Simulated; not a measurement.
# Ho2Ba2Fe4O10, r2SCAN +U: a self-consistent calculation at fixed positions

Program: an electronic-structure code (development build), plane waves with its own PAW datasets. The cell is a slab in vacuum. It was generated, and needn't be a real material.

## Input

Lengths are in Å, energies in eV and positions fractional. Keys for the starting density, mixing and convergence are left out.

```yaml
crystal:
  lattice:
    - [4.078862, 0.0, 0.0]
    - [0.283642, 7.385939, 0.0]
    - [0.0, 0.0, 17.528666]
  atoms:
    - { symbol: Ho, position: [0.990631, 0.493482, 0.172067], spin: 4.0 }
    - { symbol: Ho, position: [0.992111, 0.499229, 0.410731], spin: 4.0 }
    - { symbol: Ba, position: [0.007647, 0.996156, 0.178405] }
    - { symbol: Ba, position: [0.983437, 0.99034, 0.409661] }
    - { symbol: Fe, position: [0.458499, 0.256377, 0.062303], spin: 4.0 }
    - { symbol: Fe, position: [0.483056, 0.262059, 0.287336], spin: 4.0 }
    - { symbol: Fe, position: [0.526985, 0.731189, 0.062669], spin: 4.0 }
    - { symbol: Fe, position: [0.502889, 0.716078, 0.285183], spin: 4.0 }
    - { symbol: O, position: [0.516462, 0.997766, 0.059277] }
    - { symbol: O, position: [0.505332, 0.985633, 0.289297] }
    - { symbol: O, position: [0.999916, 0.308803, 0.053383] }
    - { symbol: O, position: [0.966451, 0.31346, 0.290418] }
    - { symbol: O, position: [0.004722, 0.685856, 0.058071] }
    - { symbol: O, position: [0.986322, 0.688969, 0.290331] }
    - { symbol: O, position: [0.513879, 0.303345, 0.170543] }
    - { symbol: O, position: [0.495714, 0.31876, 0.40806] }
    - { symbol: O, position: [0.487841, 0.676283, 0.174739] }
    - { symbol: O, position: [0.475643, 0.678757, 0.40749] }
kpoints:
  mp_grid: { grid: [5, 3, 1], shift: [0.0, 0.5, 0.0] }
magnetization:
  spin_polarized: true
scf:
  occupations: { method: fermi_dirac }
  lower_state_search: full
hamiltonian:
  pseudopotentials: { kind: paw }
  xc: r2scan
  hubbard:
    projectors: all-electron-ortho-atomic
    sites:
      - { species: Fe, l: d, u: 4.08, j: 0.54 }
      - { species: Ho, l: f, u: 5.32, j: 0.52 }
basis:
  ecutwfc: 500
```

## Result

- Free energy: -58230.1577 eV per cell, -3235.0088 eV per atom (its zero depends on the PAW datasets)
- Energy extrapolated to zero smearing: -58230.1193 eV per cell
- Valence electrons: 186
- k-points at the start of the run: 8
- Spin: collinear
- Total spin moment of the cell: about 8.2 μB

Electrons near each atom are the smooth valence density's integral over a sphere (radii in Å: Ho 1.40, Ba 1.40, Fe 1.40, O 0.95). The spheres may overlap, only waves up to 11 Å⁻¹ are summed, and the values aren't ionic charges. The spin moments are the program's own, from other spheres that don't overlap.

| Atom | Electrons | Spin moment, μB |
|---|---|---|
| Ho 1 | 18.67 | -3.98 |
| Ho 2 | 18.59 | 3.98 |
| Ba 3 | 7.36 | 0.00 |
| Ba 4 | 7.30 | 0.00 |
| Fe 5 | 15.52 | -3.74 |
| Fe 6 | 15.43 | 3.56 |
| Fe 7 | 15.42 | 3.45 |
| Fe 8 | 15.58 | 3.75 |
| O 9 | 5.66 | -0.17 |
| O 10 | 5.69 | 0.20 |
| O 11 | 5.62 | -0.23 |
| O 12 | 5.69 | 0.10 |
| O 13 | 5.63 | 0.12 |
| O 14 | 5.71 | 0.15 |
| O 15 | 5.74 | -0.06 |
| O 16 | 5.61 | 0.04 |
| O 17 | 5.75 | 0.18 |
| O 18 | 5.62 | 0.05 |

Long-wave Fourier components of the smooth valence density, as its integral over the cell times exp(-iG·r), in electrons:

| h k l | d, Å | Re | Im |
|---|---|---|---|
| 0 0 1 | 17.529 | 18.5 | -127 |
| 0 0 2 | 8.764 | -14.0 | -7.44 |
| 0 1 0 | 7.386 | -35.2 | -0.26 |
| 0 1 1 | 6.806 | 5.87 | 24.3 |
| 0 1 -1 | 6.806 | 5.98 | -25.7 |
| 0 0 3 | 5.843 | 17.7 | -38.5 |
| 0 1 2 | 5.648 | 2.51 | -2.23 |
| 0 1 -2 | 5.648 | 3.73 | 1.76 |
| 0 1 3 | 4.582 | 10.9 | 13.2 |
| 0 1 -3 | 4.582 | 11.4 | -12.7 |
| 0 0 4 | 4.382 | -5.72 | -20.8 |
| 1 0 0 | 4.076 | -19.1 | 0.95 |
| 1 0 1 | 3.970 | -15.8 | 12.3 |
| 1 0 -1 | 3.970 | -18.0 | -13.8 |

This state isn't known to be the ground state. An open f shell has many self-consistent states, and a run often ends in a higher one.
